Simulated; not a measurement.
# Fe2Sb4, r2SCAN: a self-consistent calculation at fixed positions

Program: an electronic-structure code (development build), plane waves with its own PAW datasets. The cell is strained, with displaced atoms. It was generated, and needn't be a real material.

## Input

Lengths are in Å, energies in eV and positions fractional. Keys for the starting density, mixing and convergence are left out.

```yaml
crystal:
  lattice:
    - [5.627059, 0.001699, 0.021744]
    - [0.001962, 6.492414, 0.008451]
    - [0.011919, 0.004012, 3.0637]
  atoms:
    - { symbol: Fe, position: [0.070581, 0.007973, 0.00833] }
    - { symbol: Fe, position: [0.508448, 0.55858, 0.460873] }
    - { symbol: Sb, position: [0.183227, 0.368599, 0.9897] }
    - { symbol: Sb, position: [0.829064, 0.65001, 0.012026] }
    - { symbol: Sb, position: [0.693585, 0.171935, 0.471708] }
    - { symbol: Sb, position: [0.321225, 0.862978, 0.499047] }
kpoints:
  mp_grid: { grid: [3, 3, 6], shift: [0.0, 0.0, 0.5] }
magnetization:
  spin_polarized: false
scf:
  occupations: { method: fermi_dirac, width: 0.0874 }
  lower_state_search: "off"
hamiltonian:
  pseudopotentials: { kind: paw }
  xc: r2scan
basis:
  ecutwfc: 500
```

## Result

- Free energy: -34965.4523 eV per cell, -5827.5754 eV per atom (its zero depends on the PAW datasets)
- Energy extrapolated to zero smearing: -34965.4288 eV per cell
- Valence electrons: 92
- k-points at the start of the run: 27
- Spin: not polarised

Electrons near each atom are the smooth valence density's integral over a sphere (radii in Å: Fe 1.40, Sb 1.40). The spheres may overlap, only waves up to 11 Å⁻¹ are summed, and the values aren't ionic charges.

| Atom | Electrons |
|---|---|
| Fe 1 | 16.30 |
| Fe 2 | 16.31 |
| Sb 3 | 13.31 |
| Sb 4 | 13.38 |
| Sb 5 | 13.14 |
| Sb 6 | 13.66 |

Long-wave Fourier components of the smooth valence density, as its integral over the cell times exp(-iG·r), in electrons:

| h k l | d, Å | Re | Im |
|---|---|---|---|
| 0 1 0 | 6.492 | -0.87 | 3.98 |
| 1 0 0 | 5.627 | -0.10 | -5.45 |
| 1 1 0 | 4.253 | 14.4 | -11.7 |
| 1 -1 0 | 4.251 | 12.6 | -2.23 |
| 0 2 0 | 3.246 | 10.5 | -7.37 |
| 0 0 1 | 3.064 | 0.45 | -5.24 |
| 2 0 0 | 2.813 | -3.89 | -7.94 |
| 1 2 0 | 2.813 | 31.0 | -4.26 |
| 1 -2 0 | 2.811 | -26.1 | -14.1 |
| 0 1 1 | 2.773 | 1.77 | -1.68 |
| 0 1 -1 | 2.768 | 0.58 | -4.09 |
| 1 0 1 | 2.700 | 36.0 | -3.15 |
| 1 0 -1 | 2.682 | 31.4 | -8.25 |
| 2 1 0 | 2.582 | -21.7 | -0.09 |

This state isn't known to be the ground state.
